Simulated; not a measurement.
# Ba2PdO3, PBE with spin-orbit coupling: a self-consistent calculation at fixed positions

Program: an electronic-structure code (development build), plane waves with its own PAW datasets. The cell is strained, with displaced atoms. It was generated, and needn't be a real material.

## Input

Lengths are in Å, energies in eV and positions fractional. Keys for the starting density, mixing and convergence are left out.

```yaml
crystal:
  lattice:
    - [0.023358, 0.006448, 3.757049]
    - [0.015323, -4.034521, -0.006858]
    - [6.593554, 1.988995, -1.834498]
  atoms:
    - { symbol: Ba, position: [0.351802, 0.333285, 0.707533] }
    - { symbol: Ba, position: [0.673156, 0.644427, 0.29503] }
    - { symbol: Pd, position: [0.002594, 0.994679, 0.006987], spin: 1, spin_axis: [0.92513, 0.27907, -0.2574] }
    - { symbol: O, position: [0.010452, 0.500793, 0.009537] }
    - { symbol: O, position: [0.153878, 0.162566, 0.308175] }
    - { symbol: O, position: [0.837979, 0.848324, 0.697945] }
kpoints:
  mp_grid: { grid: [5, 5, 3], shift: [0.5, 0.5, 0.5] }
magnetization:
  noncollinear: true
  spin_orbit: true
scf:
  occupations: { method: fermi_dirac }
hamiltonian:
  pseudopotentials: { kind: paw_fr }
  xc: pbe
basis:
  ecutwfc: 420
```

## Result

- Free energy: -20590.0179 eV per cell, -3431.6696 eV per atom (its zero depends on the PAW datasets)
- Energy extrapolated to zero smearing: -20590.0114 eV per cell
- Valence electrons: 56
- k-points at the start of the run: 75
- Spin: spinor wavefunctions, with every site's spin moment under 0.01 μB

Electrons near each atom are the smooth valence density's integral over a sphere (radii in Å: Ba 1.40, Pd 1.40, O 0.95). The spheres may overlap, only waves up to 11 Å⁻¹ are summed, and the values aren't ionic charges.

| Atom | Electrons |
|---|---|
| Ba 1 | 7.46 |
| Ba 2 | 7.47 |
| Pd 3 | 17.66 |
| O 4 | 5.70 |
| O 5 | 5.65 |
| O 6 | 5.63 |

Long-wave Fourier components of the smooth valence density, as its integral over the cell times exp(-iG·r), in electrons:

| h k l | d, Å | Re | Im |
|---|---|---|---|
| 0 0 1 | 6.612 | 13.9 | -0.95 |
| 0 1 0 | 3.867 | 8.49 | -0.10 |
| 0 1 -1 | 3.851 | 8.07 | 0.16 |
| 1 0 0 | 3.626 | 18.6 | 0.00 |
| 1 0 -1 | 3.602 | 17.8 | 1.03 |
| 0 0 2 | 3.306 | 2.63 | -1.25 |
| 0 1 1 | 2.987 | 4.78 | 1.05 |
| 0 1 -2 | 2.965 | 4.46 | 1.36 |
| 1 0 1 | 2.877 | 12.9 | -1.79 |
| 1 0 -2 | 2.842 | 12.5 | 0.14 |
| 1 -1 0 | 2.754 | 20.8 | -0.61 |
| 1 1 -1 | 2.745 | 20.7 | 0.79 |
| 1 1 0 | 2.548 | 0.79 | 0.50 |
| 1 -1 1 | 2.546 | 1.70 | -0.33 |

This state isn't known to be the ground state.
